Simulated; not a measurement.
# Nd4Au2Sb4O2, PBE: a self-consistent calculation at fixed positions

Program: an electronic-structure code (development build), plane waves with its own PAW datasets. The cell is a known structure type with other elements put in, then strained and with its atoms displaced. It was generated, and needn't be a real material.

## Input

Lengths are in Å, energies in eV and positions fractional. Keys for the starting density, mixing and convergence are left out.

```yaml
crystal:
  lattice:
    - [0.00104, 4.546518, 0.001231]
    - [7.936939, -2.271409, 0.023185]
    - [-1.099145, 2.270823, -7.973373]
  atoms:
    - { symbol: Nd, position: [0.116674, 0.961197, 0.694669] }
    - { symbol: Nd, position: [0.840401, 0.045972, 0.315086] }
    - { symbol: Nd, position: [0.195162, 0.605109, 0.27168] }
    - { symbol: Nd, position: [0.805402, 0.378191, 0.742779] }
    - { symbol: Au, position: [0.398877, 0.680203, 0.869242] }
    - { symbol: Au, position: [0.628092, 0.299333, 0.119916] }
    - { symbol: Sb, position: [0.108315, 0.258356, 0.970948] }
    - { symbol: Sb, position: [0.884658, 0.731635, 0.00912] }
    - { symbol: Sb, position: [0.527361, 0.617693, 0.549696] }
    - { symbol: Sb, position: [0.394819, 0.336349, 0.438424] }
    - { symbol: O, position: [0.238349, 0.923258, 0.356423] }
    - { symbol: O, position: [0.621338, 0.083355, 0.644277] }
kpoints:
  mp_grid: { grid: [4, 3, 3], shift: [0.0, 0.5, 0.0] }
magnetization:
  spin_polarized: false
scf:
  occupations: { method: fermi_dirac }
  lower_state_search: "off"
hamiltonian:
  pseudopotentials: { kind: paw }
  xc: pbe
basis:
  ecutwfc: 420
```

## Result

- Free energy: -82697.3816 eV per cell, -6891.4485 eV per atom (its zero depends on the PAW datasets)
- Energy extrapolated to zero smearing: -82696.1356 eV per cell
- Valence electrons: 166
- k-points at the start of the run: 19
- Spin: not polarised

Electrons near each atom are the smooth valence density's integral over a sphere (radii in Å: Nd 1.40, Au 1.40, Sb 1.40, O 0.95). The spheres may overlap, only waves up to 11 Å⁻¹ are summed, and the values aren't ionic charges.

| Atom | Electrons |
|---|---|
| Nd 1 | 11.53 |
| Nd 2 | 11.44 |
| Nd 3 | 11.51 |
| Nd 4 | 11.56 |
| Au 5 | 18.11 |
| Au 6 | 18.18 |
| Sb 7 | 13.54 |
| Sb 8 | 13.38 |
| Sb 9 | 13.58 |
| Sb 10 | 13.58 |
| O 11 | 5.54 |
| O 12 | 5.60 |

Long-wave Fourier components of the smooth valence density, as its integral over the cell times exp(-iG·r), in electrons:

| h k l | d, Å | Re | Im |
|---|---|---|---|
| 0 0 1 | 7.971 | 7.92 | 1.99 |
| 0 1 0 | 7.860 | -17.1 | -5.11 |
| 0 1 -1 | 6.033 | 4.29 | 1.86 |
| 0 1 1 | 5.243 | -19.6 | -0.53 |
| 1 0 0 | 4.255 | -10.3 | -2.79 |
| 1 -1 1 | 4.253 | -15.3 | 0.98 |
| 1 -1 0 | 4.171 | 7.47 | 1.79 |
| 1 0 1 | 4.171 | 18.2 | 5.61 |
| 0 0 2 | 3.985 | 5.26 | 6.31 |
| 0 2 0 | 3.930 | -23.0 | -5.86 |
| 0 1 -2 | 3.773 | 0.71 | 0.55 |
| 0 2 -1 | 3.738 | -42.0 | -0.56 |
| 1 0 -1 | 3.441 | 14.8 | 8.85 |
| 1 -1 2 | 3.439 | 6.24 | 6.63 |

This state isn't known to be the ground state.
